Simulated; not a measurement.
# Ge6N8, PBE: a self-consistent calculation at fixed positions

Program: an electronic-structure code (development build), plane waves with its own PAW datasets. The cell is disordered. It was generated, and needn't be a real material.

## Input

Lengths are in Å, energies in eV and positions fractional. Keys for the starting density, mixing and convergence are left out.

```yaml
crystal:
  lattice:
    - [5.062203, -0.589952, 1.520973]
    - [-0.665849, 5.370812, 0.537198]
    - [-1.086005, -0.971182, 5.151928]
  atoms:
    - { symbol: Ge, position: [0.77486, 0.932072, 0.073176] }
    - { symbol: Ge, position: [0.497254, 0.619009, 0.384769] }
    - { symbol: Ge, position: [0.807212, 0.977431, 0.561672] }
    - { symbol: Ge, position: [0.083177, 0.686112, 0.229314] }
    - { symbol: Ge, position: [0.356594, 0.014435, 0.931157] }
    - { symbol: Ge, position: [0.167235, 0.232538, 0.294681] }
    - { symbol: "N", position: [0.811129, 0.330332, 0.168093] }
    - { symbol: "N", position: [0.959435, 0.663714, 0.848876] }
    - { symbol: "N", position: [0.221234, 0.469262, 0.856734] }
    - { symbol: "N", position: [0.586813, 0.285566, 0.548099] }
    - { symbol: "N", position: [0.792056, 0.307828, 0.81896] }
    - { symbol: "N", position: [0.032717, 0.480094, 0.576862] }
    - { symbol: "N", position: [0.361182, 0.978191, 0.488842] }
    - { symbol: "N", position: [0.535375, 0.697765, 0.793914] }
kpoints:
  mp_grid: { grid: [4, 4, 4], shift: [0.5, 0.0, 0.5] }
magnetization:
  spin_polarized: false
scf:
  occupations: { method: fermi_dirac }
  lower_state_search: "off"
hamiltonian:
  pseudopotentials: { kind: paw }
  xc: pbe
basis:
  ecutwfc: 420
```

## Result

- Free energy: -28813.5420 eV per cell, -2058.1101 eV per atom (its zero depends on the PAW datasets)
- Energy extrapolated to zero smearing: -28813.4512 eV per cell
- Valence electrons: 124
- k-points at the start of the run: 32
- Spin: not polarised

Electrons near each atom are the smooth valence density's integral over a sphere (radii in Å: Ge 1.40, N 1.02). The spheres may overlap, only waves up to 11 Å⁻¹ are summed, and the values aren't ionic charges.

| Atom | Electrons |
|---|---|
| Ge 1 | 13.32 |
| Ge 2 | 13.20 |
| Ge 3 | 13.17 |
| Ge 4 | 13.31 |
| Ge 5 | 12.99 |
| Ge 6 | 13.32 |
| N 7 | 4.62 |
| N 8 | 4.62 |
| N 9 | 4.44 |
| N 10 | 4.52 |
| N 11 | 4.53 |
| N 12 | 4.65 |
| N 13 | 4.62 |
| N 14 | 4.67 |

Long-wave Fourier components of the smooth valence density, as its integral over the cell times exp(-iG·r), in electrons:

| h k l | d, Å | Re | Im |
|---|---|---|---|
| 0 1 0 | 5.327 | 10.3 | 7.93 |
| 0 0 1 | 5.322 | -2.16 | -13.2 |
| 1 0 0 | 5.191 | 4.16 | 1.09 |
| 1 -1 0 | 4.139 | 0.03 | 12.7 |
| 1 0 1 | 3.901 | -4.72 | -10.9 |
| 0 1 -1 | 3.842 | 6.51 | -1.63 |
| 0 1 1 | 3.692 | 10.9 | 7.98 |
| 1 0 -1 | 3.555 | 13.5 | 6.82 |
| 1 -1 1 | 3.447 | -6.52 | -20.0 |
| 1 1 0 | 3.404 | -8.22 | 6.75 |
| 1 -1 -1 | 3.113 | -13.6 | -1.02 |
| 1 1 1 | 2.914 | -9.84 | -0.36 |
| 1 1 -1 | 2.823 | -11.2 | 3.18 |
| 0 2 0 | 2.663 | 7.10 | -5.56 |

This state isn't known to be the ground state.
